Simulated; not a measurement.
# TlSe2Os2, r2SCAN: a self-consistent calculation at fixed positions

Program: an electronic-structure code (development build), plane waves with its own PAW datasets. The cell is a known structure type with other elements put in, at an estimated volume. It was generated, and needn't be a real material.

## Input

Lengths are in Å, energies in eV and positions fractional. Keys for the starting density, mixing and convergence are left out.

```yaml
crystal:
  lattice:
    - [0.0, 3.926558, 0.0]
    - [3.926558, 0.0, 0.0]
    - [1.963279, 1.963279, -6.886952]
  atoms:
    - { symbol: Tl, position: [0.0, 0.0, 0.0] }
    - { symbol: Se, position: [0.3537, 0.3537, 0.2926] }
    - { symbol: Se, position: [0.6463, 0.6463, 0.7074] }
    - { symbol: Os, position: [0.75, 0.25, 0.5] }
    - { symbol: Os, position: [0.25, 0.75, 0.5] }
kpoints:
  mp_grid: { grid: [5, 5, 3], shift: [0.5, 0.5, 0.0] }
magnetization:
  spin_polarized: false
scf:
  occupations: { method: fermi_dirac }
  lower_state_search: "off"
hamiltonian:
  pseudopotentials: { kind: paw }
  xc: r2scan
basis:
  ecutwfc: 500
```

## Result

- Free energy: -45208.8003 eV per cell, -9041.7601 eV per atom (its zero depends on the PAW datasets)
- Energy extrapolated to zero smearing: -45208.7520 eV per cell
- Valence electrons: 77
- k-points at the start of the run: 24
- Spin: not polarised

Electrons near each atom are the smooth valence density's integral over a sphere (radii in Å: Tl 1.40, Se 1.40, Os 1.40). The spheres may overlap, only waves up to 11 Å⁻¹ are summed, and the values aren't ionic charges.

| Atom | Electrons |
|---|---|
| Tl 1 | 11.14 |
| Se 2 | 15.50 |
| Se 3 | 15.50 |
| Os 4 | 15.20 |
| Os 5 | 15.20 |

Long-wave Fourier components of the smooth valence density, as its integral over the cell times exp(-iG·r), in electrons:

| h k l | d, Å | Re | Im |
|---|---|---|---|
| 0 0 1 | 6.887 | -25.0 | 0.00 |
| 0 1 0 | 3.776 | -6.44 | 0.00 |
| 0 1 1 | 3.776 | -6.44 | 0.00 |
| 1 0 0 | 3.776 | -6.44 | 0.00 |
| 1 0 1 | 3.776 | -6.44 | 0.00 |
| 0 0 2 | 3.443 | 8.34 | 0.00 |
| 0 1 2 | 2.984 | 26.8 | 0.00 |
| 0 1 -1 | 2.984 | 26.8 | 0.00 |
| 1 0 2 | 2.984 | 26.8 | 0.00 |
| 1 0 -1 | 2.984 | 26.8 | 0.00 |
| 1 1 1 | 2.776 | 10.1 | 0.00 |
| 1 -1 0 | 2.776 | 10.1 | 0.00 |
| 1 1 0 | 2.575 | 16.0 | 0.00 |
| 1 1 2 | 2.575 | 16.0 | 0.00 |

This state isn't known to be the ground state.
